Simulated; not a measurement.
# PdBr2, PBE: a self-consistent calculation at fixed positions

Program: an electronic-structure code (development build), plane waves with its own PAW datasets. The cell is a known structure type with other elements put in, then strained and with its atoms displaced. It was generated, and needn't be a real material.

## Input

Lengths are in Å, energies in eV and positions fractional. Keys for the starting density, mixing and convergence are left out.

```yaml
crystal:
  lattice:
    - [3.695102, -0.0007, -0.017747]
    - [-1.848157, 3.285311, -0.091096]
    - [-0.029159, -0.189665, 6.253566]
  atoms:
    - { symbol: Pd, position: [0.017872, 0.99402, 0.016449] }
    - { symbol: Br, position: [0.303069, 0.599618, 0.247924] }
    - { symbol: Br, position: [0.684997, 0.336932, 0.757814] }
kpoints:
  mp_grid: { grid: [6, 6, 3], shift: [0.5, 0.0, 0.5] }
magnetization:
  spin_polarized: false
scf:
  occupations: { method: fermi_dirac }
  lower_state_search: "off"
hamiltonian:
  pseudopotentials: { kind: paw }
  xc: pbe
basis:
  ecutwfc: 420
```

## Result

- Free energy: -12539.6089 eV per cell, -4179.8696 eV per atom (its zero depends on the PAW datasets)
- Energy extrapolated to zero smearing: -12539.5312 eV per cell
- Valence electrons: 32
- k-points at the start of the run: 54
- Spin: not polarised

Electrons near each atom are the smooth valence density's integral over a sphere (radii in Å: Pd 1.40, Br 1.40). The spheres may overlap, only waves up to 11 Å⁻¹ are summed, and the values aren't ionic charges.

| Atom | Electrons |
|---|---|
| Pd 1 | 17.16 |
| Br 2 | 6.10 |
| Br 3 | 6.01 |

Long-wave Fourier components of the smooth valence density, as its integral over the cell times exp(-iG·r), in electrons:

| h k l | d, Å | Re | Im |
|---|---|---|---|
| 0 0 1 | 6.245 | 16.3 | -1.64 |
| 0 1 0 | 3.280 | 8.00 | -0.42 |
| 1 -1 0 | 3.221 | 9.34 | -1.37 |
| 1 0 0 | 3.218 | 9.85 | -1.45 |
| 0 0 2 | 3.122 | 5.69 | -2.26 |
| 0 1 -1 | 2.979 | 7.33 | 0.70 |
| 1 0 -1 | 2.906 | 16.1 | 0.17 |
| 1 -1 1 | 2.888 | 15.4 | -3.65 |
| 1 -1 -1 | 2.838 | 6.53 | 0.15 |
| 0 1 1 | 2.834 | 14.6 | -0.10 |
| 1 0 1 | 2.817 | 6.09 | -2.47 |
| 0 1 -2 | 2.333 | 10.7 | 2.65 |
| 1 0 -2 | 2.285 | 9.99 | 0.92 |
| 1 -1 2 | 2.266 | 9.54 | -3.34 |

This state isn't known to be the ground state.
